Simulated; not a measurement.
# Cd2Tm2O2H2, a composed functional: a self-consistent calculation at fixed positions

Program: an electronic-structure code (development build), plane waves with its own PAW datasets. The cell is a known structure type with other elements put in, then strained and with its atoms displaced. It was generated, and needn't be a real material.

## Input

Lengths are in Å, energies in eV and positions fractional. Keys for the starting density, mixing and convergence are left out.

```yaml
crystal:
  lattice:
    - [1.911576, 3.305839, -0.052038]
    - [-1.830095, 3.258796, -0.019153]
    - [-0.092276, -0.115334, 10.229091]
  atoms:
    - { symbol: Cd, position: [0.336884, 0.333437, 0.00214] }
    - { symbol: Cd, position: [0.659354, 0.658384, 0.501337] }
    - { symbol: Tm, position: [0.341812, 0.313913, 0.336824] }
    - { symbol: Tm, position: [0.668649, 0.64996, 0.833492] }
    - { symbol: O, position: [0.977391, 0.022516, 0.097396] }
    - { symbol: O, position: [0.996886, 0.005019, 0.602281] }
    - { symbol: H, position: [0.00322, 0.984442, 0.99994] }
    - { symbol: H, position: [0.996176, 0.014232, 0.499095] }
kpoints:
  mp_grid: { grid: [6, 6, 2], shift: [0.5, 0.0, 0.5] }
magnetization:
  spin_polarized: false
scf:
  occupations: { method: fermi_dirac }
  lower_state_search: standard
hamiltonian:
  pseudopotentials: { kind: paw }
  xc: { exchange: r2scan, correlation: pbe }
basis:
  ecutwfc: 500
```

## Result

- Free energy: -43540.6278 eV per cell, -5442.5785 eV per atom (its zero depends on the PAW datasets)
- Energy extrapolated to zero smearing: -43540.3230 eV per cell
- Valence electrons: 100
- k-points at the start of the run: 36
- Spin: not polarised

Electrons near each atom are the smooth valence density's integral over a sphere (radii in Å: Cd 1.40, Tm 1.40, O 0.95, H 0.66). The spheres may overlap, only waves up to 11 Å⁻¹ are summed, and the values aren't ionic charges.

| Atom | Electrons |
|---|---|
| Cd 1 | 19.00 |
| Cd 2 | 19.01 |
| Tm 3 | 21.00 |
| Tm 4 | 20.98 |
| O 5 | 5.78 |
| O 6 | 5.73 |
| H 7 | 1.03 |
| H 8 | 0.93 |

Long-wave Fourier components of the smooth valence density, as its integral over the cell times exp(-iG·r), in electrons:

| h k l | d, Å | Re | Im |
|---|---|---|---|
| 0 0 1 | 10.226 | -0.30 | 0.28 |
| 0 0 2 | 5.113 | 20.6 | 23.7 |
| 0 0 3 | 3.409 | 0.39 | -1.46 |
| 1 0 0 | 3.285 | -21.5 | 1.12 |
| 1 1 0 | 3.281 | -18.2 | -1.84 |
| 0 1 0 | 3.216 | -20.2 | -2.98 |
| 1 0 -1 | 3.151 | 24.6 | -9.92 |
| 1 1 -1 | 3.144 | -23.9 | 8.64 |
| 1 1 1 | 3.104 | 24.6 | 12.5 |
| 1 0 1 | 3.104 | -22.5 | -8.10 |
| 0 1 1 | 3.071 | -25.0 | -12.2 |
| 0 1 -1 | 3.064 | 23.3 | -6.89 |
| 1 0 -2 | 2.797 | -2.71 | 21.0 |
| 1 1 -2 | 2.789 | -1.51 | 21.5 |

This state isn't known to be the ground state.
